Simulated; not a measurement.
# O8B4Br2La2, a composed functional: a self-consistent calculation at fixed positions

Program: an electronic-structure code (development build), plane waves with its own PAW datasets. The cell is a known structure type with other elements put in, at an estimated volume. It was generated, and needn't be a real material.

## Input

Lengths are in Å, energies in eV and positions fractional. Keys for the starting density, mixing and convergence are left out.

```yaml
crystal:
  lattice:
    - [4.316437, 0.0, 0.0]
    - [2.073219, 6.42227, 0.0]
    - [0.11105, 1.173078, 8.266907]
  atoms:
    - { symbol: O, position: [0.5232, 0.6249, 0.1813] }
    - { symbol: O, position: [0.4768, 0.3751, 0.8187] }
    - { symbol: B, position: [0.4369, 0.4376, 0.1923] }
    - { symbol: B, position: [0.5631, 0.5624, 0.8077] }
    - { symbol: O, position: [0.6348, 0.2359, 0.2072] }
    - { symbol: O, position: [0.3652, 0.7641, 0.7928] }
    - { symbol: B, position: [0.8375, 0.6491, 0.1466] }
    - { symbol: B, position: [0.1625, 0.3509, 0.8534] }
    - { symbol: O, position: [0.1009, 0.464, 0.1761] }
    - { symbol: O, position: [0.8991, 0.536, 0.8239] }
    - { symbol: O, position: [0.8383, 0.8465, 0.081] }
    - { symbol: O, position: [0.1617, 0.1535, 0.919] }
    - { symbol: Br, position: [0.853, 0.79676, 0.45737] }
    - { symbol: Br, position: [0.147, 0.20324, 0.54263] }
    - { symbol: La, position: [0.21524, 0.03111, 0.22261] }
    - { symbol: La, position: [0.78476, 0.96889, 0.77739] }
kpoints:
  mp_grid: { grid: [5, 3, 2], shift: [0.0, 0.5, 0.5] }
magnetization:
  spin_polarized: false
scf:
  occupations: { method: fermi_dirac }
  lower_state_search: "off"
hamiltonian:
  pseudopotentials: { kind: paw }
  xc: { exchange: r2scan, correlation: pbe }
basis:
  ecutwfc: 500
```

## Result

- Free energy: -23313.4956 eV per cell, -1457.0935 eV per atom (its zero depends on the PAW datasets)
- Energy extrapolated to zero smearing: -23313.4956 eV per cell
- Valence electrons: 96
- k-points at the start of the run: 15
- Spin: not polarised

Electrons near each atom are the smooth valence density's integral over a sphere (radii in Å: O 0.95, B 1.15, Br 1.40, La 1.40). The spheres may overlap, only waves up to 11 Å⁻¹ are summed, and the values aren't ionic charges.

| Atom | Electrons |
|---|---|
| O 1 | 6.02 |
| O 2 | 6.02 |
| B 3 | 5.06 |
| B 4 | 5.06 |
| O 5 | 5.91 |
| O 6 | 5.91 |
| B 7 | 4.96 |
| B 8 | 4.96 |
| O 9 | 6.05 |
| O 10 | 6.05 |
| O 11 | 5.90 |
| O 12 | 5.90 |
| Br 13 | 6.21 |
| Br 14 | 6.21 |
| La 15 | 8.01 |
| La 16 | 8.01 |

Long-wave Fourier components of the smooth valence density, as its integral over the cell times exp(-iG·r), in electrons:

| h k l | d, Å | Re | Im |
|---|---|---|---|
| 0 0 1 | 8.267 | 19.3 | 0.00 |
| 0 1 0 | 6.359 | 1.13 | 0.00 |
| 0 1 1 | 5.422 | -6.02 | 0.00 |
| 0 1 -1 | 4.729 | -4.85 | 0.00 |
| 0 0 2 | 4.133 | -23.5 | 0.00 |
| 1 0 0 | 4.106 | 3.30 | 0.00 |
| 1 1 0 | 4.068 | -6.12 | 0.00 |
| 1 1 1 | 3.739 | 1.12 | 0.00 |
| 1 0 -1 | 3.723 | -1.95 | 0.00 |
| 0 1 2 | 3.712 | 9.95 | 0.00 |
| 1 0 1 | 3.633 | -1.72 | 0.00 |
| 1 1 -1 | 3.567 | -0.97 | 0.00 |
| 0 1 -2 | 3.262 | 4.87 | 0.00 |
| 0 2 0 | 3.179 | -0.67 | 0.00 |

This state isn't known to be the ground state.
